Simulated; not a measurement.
# Si6Nb3, r2SCAN +U: a self-consistent calculation at fixed positions

Program: an electronic-structure code (development build), plane waves with its own PAW datasets. The cell is a crystal's, with a point defect. It was generated, and needn't be a real material.

## Input

Lengths are in Å, energies in eV and positions fractional. Keys for the starting density, mixing and convergence are left out.

```yaml
crystal:
  lattice:
    - [2.432875, 4.219087, -0.011034]
    - [-2.385927, 4.191981, -0.062687]
    - [0.070979, -0.058487, 6.684275]
  atoms:
    - { symbol: Si, position: [0.481156, 0.512153, 0.497016] }
    - { symbol: Nb, position: [0.531754, 0.973911, 0.828648] }
    - { symbol: Nb, position: [0.96588, 0.511892, 0.178908] }
    - { symbol: Si, position: [0.136981, 0.184395, 0.488673] }
    - { symbol: Nb, position: [0.839178, 0.281177, 0.827884] }
    - { symbol: Si, position: [0.670569, 0.155361, 0.160983] }
    - { symbol: Si, position: [0.839948, 0.88025, 0.507436] }
    - { symbol: Si, position: [0.16272, 0.660018, 0.830138] }
    - { symbol: Si, position: [0.320334, 0.858957, 0.176647] }
kpoints:
  mp_grid: { grid: [4, 4, 3], shift: [0.5, 0.5, 0.0] }
magnetization:
  spin_polarized: false
scf:
  occupations: { method: fermi_dirac }
  lower_state_search: "off"
hamiltonian:
  pseudopotentials: { kind: paw }
  xc: r2scan
  hubbard:
    projectors: all-electron-ortho-atomic
    sites: [{ species: Nb, l: d, u_eff: 3.1 }]
basis:
  ecutwfc: 500
```

## Result

- Free energy: -17513.0113 eV per cell, -1945.8901 eV per atom (its zero depends on the PAW datasets)
- Energy extrapolated to zero smearing: -17512.9377 eV per cell
- Valence electrons: 63
- k-points at the start of the run: 24
- Spin: not polarised

Electrons near each atom are the smooth valence density's integral over a sphere (radii in Å: Si 1.40, Nb 1.40). The spheres may overlap, only waves up to 11 Å⁻¹ are summed, and the values aren't ionic charges.

| Atom | Electrons |
|---|---|
| Si 1 | 3.38 |
| Nb 2 | 11.66 |
| Nb 3 | 11.56 |
| Si 4 | 3.64 |
| Nb 5 | 11.69 |
| Si 6 | 3.63 |
| Si 7 | 3.62 |
| Si 8 | 3.60 |
| Si 9 | 3.53 |

Eigenvalues of the Hubbard occupation matrices (for one spin):

- Nb 2 4d: 0.36 0.39 0.44 0.51 0.56
- Nb 3 4d: 0.35 0.43 0.46 0.49 0.55
- Nb 5 4d: 0.33 0.41 0.43 0.50 0.53

Long-wave Fourier components of the smooth valence density, as its integral over the cell times exp(-iG·r), in electrons:

| h k l | d, Å | Re | Im |
|---|---|---|---|
| 0 0 1 | 6.682 | 10.7 | 6.86 |
| 1 1 0 | 4.205 | -8.00 | -5.11 |
| 1 0 0 | 4.201 | 4.51 | 9.69 |
| 0 1 0 | 4.160 | -0.16 | -5.45 |
| 1 1 -1 | 3.588 | -6.08 | -6.98 |
| 0 1 -1 | 3.575 | -5.19 | -12.7 |
| 1 0 1 | 3.573 | -3.99 | -4.07 |
| 1 0 -1 | 3.541 | 5.96 | 12.5 |
| 1 1 1 | 3.531 | -2.00 | 2.37 |
| 0 1 1 | 3.489 | 4.80 | 8.34 |
| 0 0 2 | 3.341 | -11.3 | 5.69 |
| 0 1 -2 | 2.640 | -2.89 | -5.44 |
| 1 1 -2 | 2.639 | 2.07 | -0.36 |
| 1 0 2 | 2.628 | -5.25 | -9.45 |

This state isn't known to be the ground state.
